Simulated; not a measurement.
# Lu2Si2Au2, r2SCAN: a self-consistent calculation at fixed positions

Program: an electronic-structure code (development build), plane waves with its own PAW datasets. The cell is a known structure type with other elements put in, at an estimated volume, with no exact symmetry. It was generated, and needn't be a real material.

## Input

Lengths are in Å, energies in eV and positions fractional. Keys for the starting density, mixing and convergence are left out.

```yaml
crystal:
  lattice:
    - [2.06133167, 3.56184768, -0.02537779]
    - [-2.06838689, 3.56592113, -0.03797852]
    - [0.02111712, -0.06130175, 6.95807503]
  atoms:
    - { symbol: Lu, position: [0.972244, 0.998104, 0.002314] }
    - { symbol: Lu, position: [0.951781, 0.039718, 0.411602] }
    - { symbol: Si, position: [0.365058, 0.318134, 0.294979] }
    - { symbol: Si, position: [0.331014, 0.447658, 0.707374] }
    - { symbol: Au, position: [0.630615, 0.738143, 0.259621] }
    - { symbol: Au, position: [0.610414, 0.657107, 0.817632] }
kpoints:
  mp_grid: { grid: [5, 5, 3], shift: [0.0, 0.0, 0.5] }
magnetization:
  spin_polarized: false
scf:
  occupations: { method: fermi_dirac }
  lower_state_search: "off"
hamiltonian:
  pseudopotentials: { kind: paw }
  xc: r2scan
basis:
  ecutwfc: 500
```

## Result

- Free energy: -57088.6929 eV per cell, -9514.7822 eV per atom (its zero depends on the PAW datasets)
- Energy extrapolated to zero smearing: -57088.6573 eV per cell
- Valence electrons: 96
- k-points at the start of the run: 38
- Spin: not polarised

Electrons near each atom are the smooth valence density's integral over a sphere (radii in Å: Lu 1.40, Si 1.40, Au 1.40). The spheres may overlap, only waves up to 11 Å⁻¹ are summed, and the values aren't ionic charges.

| Atom | Electrons |
|---|---|
| Lu 1 | 23.19 |
| Lu 2 | 23.65 |
| Si 3 | 4.60 |
| Si 4 | 4.66 |
| Au 5 | 18.69 |
| Au 6 | 18.55 |

Long-wave Fourier components of the smooth valence density, as the integral over the cell of the density times exp(-iG·r), in electrons:

| h k l | d, Å | Re | Im |
|---|---|---|---|
| 0 0 1 | 6.957 | 7.74 | -13.9 |
| 0 1 0 | 3.576 | 26.6 | 18.0 |
| 1 0 0 | 3.570 | 15.2 | 24.6 |
| 1 1 0 | 3.563 | 26.5 | -15.5 |
| 0 0 2 | 3.479 | 2.49 | 27.8 |
| 0 1 -1 | 3.199 | 1.05 | 23.4 |
| 1 1 -1 | 3.195 | -0.21 | -0.98 |
| 1 0 -1 | 3.181 | -4.75 | 11.1 |
| 1 0 1 | 3.172 | 4.98 | -7.44 |
| 0 1 1 | 3.162 | 0.62 | -7.46 |
| 1 1 1 | 3.149 | 5.11 | -4.47 |
| 1 1 -2 | 2.511 | 21.6 | 4.16 |
| 0 1 -2 | 2.511 | 30.3 | -24.7 |
| 1 0 -2 | 2.496 | 42.8 | -11.8 |

This state isn't known to be the ground state.
